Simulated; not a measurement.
# Mn2S2, PBE: a self-consistent calculation at fixed positions

Program: an electronic-structure code (development build), plane waves with its own PAW datasets. The cell is strained, with displaced atoms. It was generated, and needn't be a real material.

## Input

Lengths are in Å, energies in eV and positions fractional. Keys for the starting density, mixing and convergence are left out.

```yaml
crystal:
  lattice:
    - [-2.64971, 5.417995, 2.684782]
    - [2.646379, -0.006213, 2.693876]
    - [2.670237, 2.734296, -0.030071]
  atoms:
    - { symbol: Mn, position: [0.996966, 0.042338, 0.921543] }
    - { symbol: Mn, position: [0.459013, 0.502849, 0.981717] }
    - { symbol: S, position: [0.259992, 0.784785, 0.498688] }
    - { symbol: S, position: [0.774685, 0.307583, 0.473328] }
kpoints:
  mp_grid: { grid: [3, 6, 6], shift: [0.5, 0.0, 0.0] }
magnetization:
  spin_polarized: false
scf:
  occupations: { method: fermi_dirac, width: 0.13 }
  lower_state_search: "off"
hamiltonian:
  pseudopotentials: { kind: paw }
  xc: pbe
basis:
  ecutwfc: 420
```

## Result

- Free energy: -9599.1498 eV per cell, -2399.7875 eV per atom (its zero depends on the PAW datasets)
- Energy extrapolated to zero smearing: -9598.7929 eV per cell
- Valence electrons: 42
- k-points at the start of the run: 56
- Spin: not polarised

Electrons near each atom are the smooth valence density's integral over a sphere (radii in Å: Mn 1.40, S 1.32). The spheres may overlap, only waves up to 11 Å⁻¹ are summed, and the values aren't ionic charges.

| Atom | Electrons |
|---|---|
| Mn 1 | 14.02 |
| Mn 2 | 13.99 |
| S 3 | 5.27 |
| S 4 | 5.17 |

Long-wave Fourier components of the smooth valence density, as its integral over the cell times exp(-iG·r), in electrons:

| h k l | d, Å | Re | Im |
|---|---|---|---|
| 1 0 0 | 6.202 | 0.91 | -3.22 |
| 1 0 1 | 3.297 | -0.45 | 1.37 |
| 0 1 0 | 3.261 | -0.79 | -2.55 |
| 0 1 1 | 3.214 | -0.28 | 1.40 |
| 0 0 1 | 3.145 | 14.4 | 5.84 |
| 1 -1 0 | 3.107 | 14.9 | 4.89 |
| 2 0 0 | 3.101 | 14.4 | 6.93 |
| 1 1 1 | 3.098 | 14.9 | 8.10 |
| 2 0 1 | 2.723 | 20.4 | 10.2 |
| 1 1 0 | 2.706 | 22.6 | -1.63 |
| 1 -1 -1 | 2.659 | 22.7 | -0.09 |
| 1 0 -1 | 2.483 | -1.37 | -5.43 |
| 2 1 1 | 2.473 | 1.11 | -2.73 |
| 2 -1 0 | 2.461 | 0.78 | -1.92 |

This state isn't known to be the ground state.
